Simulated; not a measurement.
# Sn4LiCd6, PBE: a self-consistent calculation at fixed positions

Program: an electronic-structure code (development build), plane waves with its own PAW datasets. The cell is a known structure type with other elements put in, then strained and with its atoms displaced. It was generated, and needn't be a real material.

## Input

Lengths are in Å, energies in eV and positions fractional. Keys for the starting density, mixing and convergence are left out.

```yaml
crystal:
  lattice:
    - [5.949089, 6.3e-05, 6.3e-05]
    - [-2.97449, 5.152048, 0.000115]
    - [4.6e-05, -3.434496, 7.727481]
  atoms:
    - { symbol: Sn, position: [0.299952, 0.620705, 0.013212] }
    - { symbol: Sn, position: [0.655941, 0.342571, 0.001507] }
    - { symbol: Li, position: [0.948047, 0.987456, 0.011901] }
    - { symbol: Cd, position: [0.645779, 0.736886, 0.313774] }
    - { symbol: Cd, position: [0.627433, 0.214389, 0.297232] }
    - { symbol: Cd, position: [0.061482, 0.655216, 0.298634] }
    - { symbol: Cd, position: [0.441548, 0.277245, 0.717381] }
    - { symbol: Cd, position: [0.907166, 0.35219, 0.72194] }
    - { symbol: Cd, position: [0.348534, 0.707388, 0.679751] }
    - { symbol: Sn, position: [0.067003, 0.207818, 0.39465] }
    - { symbol: Sn, position: [0.913224, 0.761632, 0.62534] }
kpoints:
  mp_grid: { grid: [4, 4, 3], shift: [0.0, 0.0, 0.0] }
magnetization:
  spin_polarized: false
scf:
  occupations: { method: fermi_dirac }
  lower_state_search: "off"
hamiltonian:
  pseudopotentials: { kind: paw }
  xc: pbe
basis:
  ecutwfc: 420
```

## Result

- Free energy: -73823.3841 eV per cell, -6711.2167 eV per atom (its zero depends on the PAW datasets)
- Energy extrapolated to zero smearing: -73823.3049 eV per cell
- Valence electrons: 179
- k-points at the start of the run: 26
- Spin: not polarised

Electrons near each atom are the smooth valence density's integral over a sphere (radii in Å: Sn 1.40, Li 1.40, Cd 1.40). The spheres may overlap, only waves up to 11 Å⁻¹ are summed, and the values aren't ionic charges.

| Atom | Electrons |
|---|---|
| Sn 1 | 12.32 |
| Sn 2 | 12.43 |
| Li 3 | 2.43 |
| Cd 4 | 18.97 |
| Cd 5 | 18.90 |
| Cd 6 | 18.96 |
| Cd 7 | 18.96 |
| Cd 8 | 19.04 |
| Cd 9 | 18.92 |
| Sn 10 | 12.44 |
| Sn 11 | 12.33 |

Long-wave Fourier components of the smooth valence density, as its integral over the cell times exp(-iG·r), in electrons:

| h k l | d, Å | Re | Im |
|---|---|---|---|
| 0 0 1 | 7.728 | -24.4 | 0.51 |
| 1 0 0 | 5.029 | -5.77 | 9.34 |
| 1 -1 0 | 5.029 | -25.8 | -4.84 |
| 0 1 -1 | 5.029 | -22.5 | 2.77 |
| 0 1 0 | 4.708 | -32.4 | -0.66 |
| 1 0 -1 | 4.708 | -33.5 | 1.53 |
| 1 -1 1 | 4.708 | -8.04 | -4.04 |
| 0 0 2 | 3.864 | -51.0 | 2.77 |
| 1 0 1 | 3.851 | 5.57 | -5.84 |
| 1 -1 -1 | 3.851 | -7.05 | 0.30 |
| 0 1 -2 | 3.850 | -2.06 | -2.51 |
| 0 1 1 | 3.446 | 6.48 | -16.2 |
| 1 -1 2 | 3.446 | 15.2 | 13.6 |
| 1 0 -2 | 3.446 | 18.3 | -12.8 |

This state isn't known to be the ground state.
